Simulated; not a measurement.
# Ho2C2Cl2, PBE: a self-consistent calculation at fixed positions

Program: an electronic-structure code (development build), plane waves with its own PAW datasets. The cell is a known structure type with other elements put in, at an estimated volume. It was generated, and needn't be a real material.

## Input

Lengths are in Å, energies in eV and positions fractional. Keys for the starting density, mixing and convergence are left out.

```yaml
crystal:
  lattice:
    - [3.87988326, 0.0, 0.0]
    - [0.0, 3.87988326, 0.0]
    - [0.0, 0.0, 6.57975482]
  atoms:
    - { symbol: Ho, position: [0.0, 0.5, 0.17], spin: 4, spin_axis: [0.56068, -0.77707, -0.286] }
    - { symbol: Ho, position: [0.5, 0.0, 0.83], spin: 4, spin_axis: [0.11256, 0.61566, -0.77993] }
    - { symbol: C, position: [0.0, 0.0, 0.0] }
    - { symbol: C, position: [0.5, 0.5, 0.0] }
    - { symbol: Cl, position: [0.0, 0.5, 0.63] }
    - { symbol: Cl, position: [0.5, 0.0, 0.37] }
kpoints:
  mp_grid: { grid: [5, 5, 3], shift: [0.5, 0.5, 0.0] }
magnetization:
  noncollinear: true
  spin_orbit: false
scf:
  occupations: { method: fermi_dirac }
hamiltonian:
  pseudopotentials: { kind: paw }
  xc: pbe
basis:
  ecutwfc: 420
```

## Result

- Free energy: -25300.6350 eV per cell, -4216.7725 eV per atom (its zero depends on the PAW datasets)
- Energy extrapolated to zero smearing: -25300.5028 eV per cell
- Valence electrons: 64
- k-points at the start of the run: 12
- Spin: spinor wavefunctions
- Total spin moment of the cell: about (0.0, 0.0, 0.0) μB

Electrons near each atom are the smooth valence density's integral over a sphere (radii in Å: Ho 1.40, C 1.06, Cl 1.28). The spheres may overlap, only waves up to 11 Å⁻¹ are summed, and the values aren't ionic charges. The spin moments are the program's own, under a smooth weight round each atom that overlaps its neighbours', so an atom can show some of a neighbour's spin and they needn't add up to the total.

| Atom | Electrons | Spin moment (x, y, z), μB |
|---|---|---|
| Ho 1 | 19.20 | 1.07, -3.34, 1.19 |
| Ho 2 | 19.20 | -1.08, 3.34, -1.18 |
| C 3 | 3.70 | 0.00, 0.00, 0.00 |
| C 4 | 3.70 | 0.00, 0.00, 0.00 |
| Cl 5 | 6.23 | 0.00, 0.01, -0.01 |
| Cl 6 | 6.23 | 0.00, -0.01, 0.01 |

Long-wave Fourier components of the smooth valence density, as its integral over the cell times exp(-iG·r), in electrons:

| h k l | d, Å | Re | Im |
|---|---|---|---|
| 0 0 1 | 6.580 | 17.0 | 0.00 |
| 0 1 1 | 3.342 | 0.00 | 19.4 |
| 0 1 -1 | 3.342 | 0.00 | -19.4 |
| 1 0 1 | 3.342 | 0.00 | -19.4 |
| 1 0 -1 | 3.342 | 0.00 | 19.4 |
| 0 0 2 | 3.290 | -10.4 | 0.00 |
| 1 1 0 | 2.744 | -27.0 | 0.00 |
| 1 -1 0 | 2.744 | -27.0 | 0.00 |
| 1 1 1 | 2.532 | -3.94 | 0.00 |
| 1 1 -1 | 2.532 | -3.94 | 0.00 |
| 1 -1 1 | 2.532 | -3.94 | 0.00 |
| 1 -1 -1 | 2.532 | -3.94 | 0.00 |
| 0 1 2 | 2.509 | 0.00 | 25.0 |
| 0 1 -2 | 2.509 | 0.00 | -25.0 |

A later search on this cell and these settings reached a state 3.2 meV per atom lower, so the state above isn't the ground state. An open f shell has many self-consistent states, and a run often ends in a higher one.
